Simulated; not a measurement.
# MgCl2O2H4, PBEsol: a self-consistent calculation at fixed positions

Program: an electronic-structure code (development build), plane waves with its own PAW datasets. The cell is a slab in vacuum. It was generated, and needn't be a real material.

## Input

Lengths are in Å, energies in eV and positions fractional. Keys for the starting density, mixing and convergence are left out.

```yaml
crystal:
  lattice:
    - [5.627421, 0.0, 0.0]
    - [-0.836501, -6.503649, 0.0]
    - [0.0, 0.0, 20.60458279]
  atoms:
    - { symbol: Mg, position: [0.023841, 0.80098, 0.56270574] }
    - { symbol: Cl, position: [0.246288, 0.113958, 0.51076864] }
    - { symbol: Cl, position: [0.748797, 0.718284, 0.45074079] }
    - { symbol: O, position: [0.7589, 0.210781, 0.43729426] }
    - { symbol: O, position: [0.244043, 0.620898, 0.52154067] }
    - { symbol: H, position: [0.768534, 0.352721, 0.43812839] }
    - { symbol: H, position: [0.576711, 0.193945, 0.45874023] }
    - { symbol: H, position: [0.271018, 0.469999, 0.52002974] }
    - { symbol: H, position: [0.396518, 0.654251, 0.49734925] }
kpoints:
  mp_grid: { grid: [3, 3, 1], shift: [0.5, 0.0, 0.0] }
magnetization:
  spin_polarized: false
scf:
  occupations: { method: fermi_dirac }
hamiltonian:
  pseudopotentials: { kind: paw }
  xc: pbesol
basis:
  ecutwfc: 420
efield:
  axis: 3
  dipole_correction: true
```

## Result

- Free energy: -5220.0248 eV per cell, -580.0028 eV per atom (its zero depends on the PAW datasets)
- Energy extrapolated to zero smearing: -5219.9944 eV per cell
- Valence electrons: 40
- k-points at the start of the run: 5
- Spin: not polarised

Electrons near each atom are the smooth valence density's integral over a sphere (radii in Å: Mg 1.40, Cl 1.28, O 0.95, H 0.66). The spheres may overlap, only waves up to 11 Å⁻¹ are summed, and the values aren't ionic charges.

| Atom | Electrons |
|---|---|
| Mg 1 | 8.79 |
| Cl 2 | 6.14 |
| Cl 3 | 6.08 |
| O 4 | 5.86 |
| O 5 | 5.95 |
| H 6 | 1.18 |
| H 7 | 0.77 |
| H 8 | 0.91 |
| H 9 | 0.97 |

Long-wave Fourier components of the smooth valence density, as its integral over the cell times exp(-iG·r), in electrons:

| h k l | d, Å | Re | Im |
|---|---|---|---|
| 0 0 1 | 20.605 | -37.9 | -0.12 |
| 0 0 2 | 10.302 | 31.9 | 0.06 |
| 0 0 3 | 6.868 | -23.4 | 0.30 |
| 0 1 0 | 6.504 | 2.12 | 7.58 |
| 0 1 1 | 6.202 | -5.91 | -6.52 |
| 0 1 -1 | 6.202 | 2.17 | -7.74 |
| 1 0 0 | 5.581 | 7.67 | -1.32 |
| 0 1 2 | 5.500 | 8.54 | 4.81 |
| 0 1 -2 | 5.500 | -6.16 | 6.93 |
| 1 0 1 | 5.387 | -0.95 | 5.02 |
| 1 0 -1 | 5.387 | -13.1 | -1.23 |
| 0 0 4 | 5.151 | 13.9 | -0.97 |
| 1 0 2 | 4.907 | -5.94 | -9.17 |
| 1 0 -2 | 4.907 | 16.3 | 2.23 |

This state isn't known to be the ground state.
